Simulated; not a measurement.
# Sr7F16, r2SCAN: a self-consistent calculation at fixed positions

Program: an electronic-structure code (development build), plane waves with its own PAW datasets. The cell is a crystal's, with a point defect. It was generated, and needn't be a real material.

## Input

Lengths are in Å, energies in eV and positions fractional. Keys for the starting density, mixing and convergence are left out.

```yaml
crystal:
  lattice:
    - [0.0, 5.74736745, 5.74736745]
    - [5.74736745, 0.0, 5.74736745]
    - [5.74736745, 5.74736745, 0.0]
  atoms:
    - { symbol: Sr, position: [0.0, 0.0, 0.5] }
    - { symbol: Sr, position: [0.0, 0.5, 0.0] }
    - { symbol: Sr, position: [0.0, 0.5, 0.5] }
    - { symbol: Sr, position: [0.5, 0.0, 0.0] }
    - { symbol: Sr, position: [0.5, 0.0, 0.5] }
    - { symbol: Sr, position: [0.5, 0.5, 0.0] }
    - { symbol: Sr, position: [0.5, 0.5, 0.5] }
    - { symbol: F, position: [0.125, 0.125, 0.125], spin: 0.125 }
    - { symbol: F, position: [0.125, 0.125, 0.625], spin: 0.125 }
    - { symbol: F, position: [0.125, 0.625, 0.125], spin: 0.125 }
    - { symbol: F, position: [0.125, 0.625, 0.625] }
    - { symbol: F, position: [0.625, 0.125, 0.125], spin: 0.125 }
    - { symbol: F, position: [0.625, 0.125, 0.625] }
    - { symbol: F, position: [0.625, 0.625, 0.125] }
    - { symbol: F, position: [0.625, 0.625, 0.625] }
    - { symbol: F, position: [0.375, 0.375, 0.375] }
    - { symbol: F, position: [0.375, 0.375, 0.875] }
    - { symbol: F, position: [0.375, 0.875, 0.375] }
    - { symbol: F, position: [0.375, 0.875, 0.875], spin: 0.125 }
    - { symbol: F, position: [0.875, 0.375, 0.375] }
    - { symbol: F, position: [0.875, 0.375, 0.875], spin: 0.125 }
    - { symbol: F, position: [0.875, 0.875, 0.375], spin: 0.125 }
    - { symbol: F, position: [0.875, 0.875, 0.875], spin: 0.125 }
kpoints:
  mp_grid: { grid: [3, 3, 3], shift: [0.0, 0.0, 0.0] }
magnetization:
  spin_polarized: true
scf:
  occupations: { method: fermi_dirac, width: 0.0131 }
hamiltonian:
  pseudopotentials: { kind: paw }
  xc: r2scan
basis:
  ecutwfc: 500
total_charge: -1
```

## Result

- Free energy: -37879.7397 eV per cell, -1646.9452 eV per atom (its zero depends on the PAW datasets)
- Energy extrapolated to zero smearing: -37879.7344 eV per cell
- Valence electrons: 183
- k-points at the start of the run: 4
- Spin: collinear
- Total spin moment of the cell: about 1.0 μB

Electrons near each atom are the smooth valence density's integral over a sphere (radii in Å: Sr 1.40, F 0.96). The spheres may overlap, only waves up to 11 Å⁻¹ are summed, and the values aren't ionic charges. The spin moments are the program's own, from other spheres that don't overlap.

| Atom | Electrons | Spin moment, μB |
|---|---|---|
| Sr 1 | 8.07 | 0.00 |
| Sr 2 | 8.07 | 0.00 |
| Sr 3 | 8.07 | 0.00 |
| Sr 4 | 8.07 | 0.00 |
| Sr 5 | 8.07 | 0.00 |
| Sr 6 | 8.07 | 0.00 |
| Sr 7 | 8.07 | 0.00 |
| F 8 | 6.70 | 0.12 |
| F 9 | 6.70 | 0.12 |
| F 10 | 6.70 | 0.12 |
| F 11 | 6.77 | 0.01 |
| F 12 | 6.70 | 0.12 |
| F 13 | 6.77 | 0.01 |
| F 14 | 6.77 | 0.01 |
| F 15 | 6.77 | 0.01 |
| F 16 | 6.77 | 0.01 |
| F 17 | 6.77 | 0.01 |
| F 18 | 6.77 | 0.01 |
| F 19 | 6.70 | 0.12 |
| F 20 | 6.77 | 0.01 |
| F 21 | 6.70 | 0.12 |
| F 22 | 6.70 | 0.12 |
| F 23 | 6.70 | 0.12 |

Long-wave Fourier components of the smooth valence density, as its integral over the cell times exp(-iG·r), in electrons:

| h k l | d, Å | Re | Im |
|---|---|---|---|
| 0 1 0 | 6.636 | -7.90 | 0.00 |
| 1 0 0 | 6.636 | -7.90 | 0.00 |
| 0 0 1 | 6.636 | -7.90 | 0.00 |
| 1 1 1 | 6.636 | -7.90 | 0.00 |
| 0 1 1 | 5.747 | -7.50 | 0.00 |
| 1 0 1 | 5.747 | -7.50 | 0.00 |
| 1 1 0 | 5.747 | -7.50 | 0.00 |
| 1 -1 0 | 4.064 | -6.18 | 0.00 |
| 0 1 -1 | 4.064 | -6.18 | 0.00 |
| 1 0 -1 | 4.064 | -6.18 | 0.00 |
| 1 2 1 | 4.064 | -6.18 | 0.00 |
| 2 1 1 | 4.064 | -6.18 | 0.00 |
| 1 1 2 | 4.064 | -6.18 | 0.00 |
| 1 -1 1 | 3.466 | -5.37 | 0.00 |

This state isn't known to be the ground state.
